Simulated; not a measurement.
# Si2EuCo2HgAg2I4, PBE: a self-consistent calculation at fixed positions

Program: an electronic-structure code (development build), plane waves with its own PAW datasets. The cell is a stack of two films. It was generated, and needn't be a real material.

## Input

Lengths are in Å, energies in eV and positions fractional. Keys for the starting density, mixing and convergence are left out.

```yaml
crystal:
  lattice:
    - [5.821143, -0.119636, -0.06495]
    - [0.119986, -5.878092, 0.008019]
    - [-0.105858, -0.013032, 9.779153]
  atoms:
    - { symbol: Si, position: [0.997493, 0.235674, 0.064752] }
    - { symbol: Si, position: [0.009832, 0.887111, 0.142901] }
    - { symbol: Eu, position: [0.513823, 0.06902, 0.125253] }
    - { symbol: Co, position: [0.772334, 0.58497, 0.116908] }
    - { symbol: Co, position: [0.254115, 0.56699, 0.121038] }
    - { symbol: Hg, position: [0.117054, 0.386918, 0.356544] }
    - { symbol: Ag, position: [0.600839, 0.881188, 0.360417] }
    - { symbol: I, position: [0.868605, 0.162857, 0.890482] }
    - { symbol: I, position: [0.334264, 0.166102, 0.548397] }
    - { symbol: I, position: [0.351189, 0.662009, 0.891044] }
    - { symbol: I, position: [0.876386, 0.639684, 0.540163] }
    - { symbol: Ag, position: [0.609947, 0.399698, 0.729915] }
kpoints:
  mp_grid: { grid: [3, 3, 2], shift: [0.0, 0.5, 0.5] }
magnetization:
  spin_polarized: false
scf:
  occupations: { method: fermi_dirac }
  lower_state_search: "off"
hamiltonian:
  pseudopotentials: { kind: paw }
  xc: pbe
basis:
  ecutwfc: 420
```

## Result

- Free energy: -79323.0080 eV per cell, -6610.2507 eV per atom (its zero depends on the PAW datasets)
- Energy extrapolated to zero smearing: -79322.4528 eV per cell
- Valence electrons: 185
- k-points at the start of the run: 9
- Spin: not polarised

Electrons near each atom are the smooth valence density's integral over a sphere (radii in Å: Si 1.40, Eu 1.40, Co 1.39, Hg 1.40, Ag 1.40, I 1.40). The spheres may overlap, only waves up to 11 Å⁻¹ are summed, and the values aren't ionic charges.

| Atom | Electrons |
|---|---|
| Si 1 | 4.68 |
| Si 2 | 3.52 |
| Eu 3 | 14.81 |
| Co 4 | 16.36 |
| Co 5 | 16.66 |
| Hg 6 | 18.68 |
| Ag 7 | 18.05 |
| I 8 | 15.65 |
| I 9 | 15.18 |
| I 10 | 15.15 |
| I 11 | 15.17 |
| Ag 12 | 18.16 |

Long-wave Fourier components of the smooth valence density, as its integral over the cell times exp(-iG·r), in electrons:

| h k l | d, Å | Re | Im |
|---|---|---|---|
| 0 0 1 | 9.777 | 9.05 | -19.6 |
| 0 1 0 | 5.874 | -28.9 | -3.71 |
| 1 0 0 | 5.816 | -15.9 | 6.57 |
| 1 0 -1 | 5.048 | 5.65 | 7.22 |
| 0 1 1 | 5.043 | 10.1 | 2.63 |
| 0 1 -1 | 5.028 | -22.1 | 11.3 |
| 1 0 1 | 4.951 | -13.3 | -3.96 |
| 0 0 2 | 4.889 | 9.54 | -7.49 |
| 1 1 0 | 4.221 | -27.2 | 2.55 |
| 1 -1 0 | 4.051 | -11.6 | 12.0 |
| 1 1 -1 | 3.894 | 43.1 | -52.4 |
| 1 1 1 | 3.856 | 57.5 | 54.7 |
| 1 0 -2 | 3.784 | 11.1 | -17.7 |
| 1 -1 -1 | 3.766 | -42.1 | 9.73 |

This state isn't known to be the ground state.
